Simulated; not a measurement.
# Se4Pd2O10, a composed functional: a self-consistent calculation at fixed positions

Program: an electronic-structure code (development build), plane waves with its own PAW datasets. The cell is strained, with displaced atoms. It was generated, and needn't be a real material.

## Input

Lengths are in Å, energies in eV and positions fractional. Keys for the starting density, mixing and convergence are left out.

```yaml
crystal:
  lattice:
    - [0.007271, 5.594052, -0.005804]
    - [6.167643, -2.789036, 0.00899]
    - [2.232339, 0.010064, -6.922127]
  atoms:
    - { symbol: Se, position: [0.437102, 0.714801, 0.32492] }
    - { symbol: Se, position: [0.73364, 0.26943, 0.17685] }
    - { symbol: Se, position: [0.534002, 0.27365, 0.683067] }
    - { symbol: Se, position: [0.279156, 0.722007, 0.817218] }
    - { symbol: Pd, position: [0.009202, 0.005998, 0.50743] }
    - { symbol: Pd, position: [0.00439, 0.999328, 0.995822] }
    - { symbol: O, position: [0.626813, 0.738944, 0.510408] }
    - { symbol: O, position: [0.892485, 0.247106, 0.002426] }
    - { symbol: O, position: [0.362137, 0.263225, 0.486788] }
    - { symbol: O, position: [0.098842, 0.744995, 0.00523] }
    - { symbol: O, position: [0.45315, 0.002311, 0.249145] }
    - { symbol: O, position: [0.543648, 0.99917, 0.762286] }
    - { symbol: O, position: [0.64131, 0.741464, 0.137995] }
    - { symbol: O, position: [0.900917, 0.262197, 0.375313] }
    - { symbol: O, position: [0.354683, 0.251988, 0.873172] }
    - { symbol: O, position: [0.10326, 0.745465, 0.631719] }
kpoints:
  mp_grid: { grid: [4, 3, 3], shift: [0.5, 0.5, 0.5] }
magnetization:
  spin_polarized: false
scf:
  occupations: { method: fermi_dirac }
  lower_state_search: "off"
hamiltonian:
  pseudopotentials: { kind: paw }
  xc: { exchange: r2scan, correlation: pbe }
basis:
  ecutwfc: 500
```

## Result

- Free energy: -41551.5986 eV per cell, -2596.9749 eV per atom (its zero depends on the PAW datasets)
- Energy extrapolated to zero smearing: -41551.5982 eV per cell
- Valence electrons: 160
- k-points at the start of the run: 18
- Spin: not polarised

Electrons near each atom are the smooth valence density's integral over a sphere (radii in Å: Se 1.40, Pd 1.40, O 0.95). The spheres may overlap, only waves up to 11 Å⁻¹ are summed, and the values aren't ionic charges.

| Atom | Electrons |
|---|---|
| Se 1 | 16.29 |
| Se 2 | 16.73 |
| Se 3 | 16.54 |
| Se 4 | 16.31 |
| Pd 5 | 17.35 |
| Pd 6 | 17.47 |
| O 7 | 5.74 |
| O 8 | 5.89 |
| O 9 | 5.76 |
| O 10 | 5.73 |
| O 11 | 5.81 |
| O 12 | 5.81 |
| O 13 | 5.77 |
| O 14 | 5.75 |
| O 15 | 5.86 |
| O 16 | 5.80 |

Long-wave Fourier components of the smooth valence density, as its integral over the cell times exp(-iG·r), in electrons:

| h k l | d, Å | Re | Im |
|---|---|---|---|
| 0 0 1 | 6.924 | 0.17 | 1.19 |
| 0 1 0 | 5.875 | 31.4 | -0.83 |
| 0 1 1 | 5.362 | 1.06 | 1.12 |
| 1 0 0 | 5.054 | -6.02 | -3.68 |
| 1 -1 0 | 5.047 | -5.09 | 0.76 |
| 1 0 1 | 4.370 | 36.4 | 1.66 |
| 1 -1 -1 | 4.356 | -36.5 | -2.94 |
| 0 1 -1 | 3.926 | 2.45 | -1.92 |
| 1 -1 1 | 3.848 | 8.66 | 1.52 |
| 1 0 -1 | 3.845 | -8.75 | 2.77 |
| 0 1 2 | 3.486 | 5.70 | -2.07 |
| 0 0 2 | 3.462 | 4.82 | 0.10 |
| 1 1 1 | 3.242 | -21.4 | 0.71 |
| 1 -2 -1 | 3.232 | 21.6 | -3.86 |

This state isn't known to be the ground state.
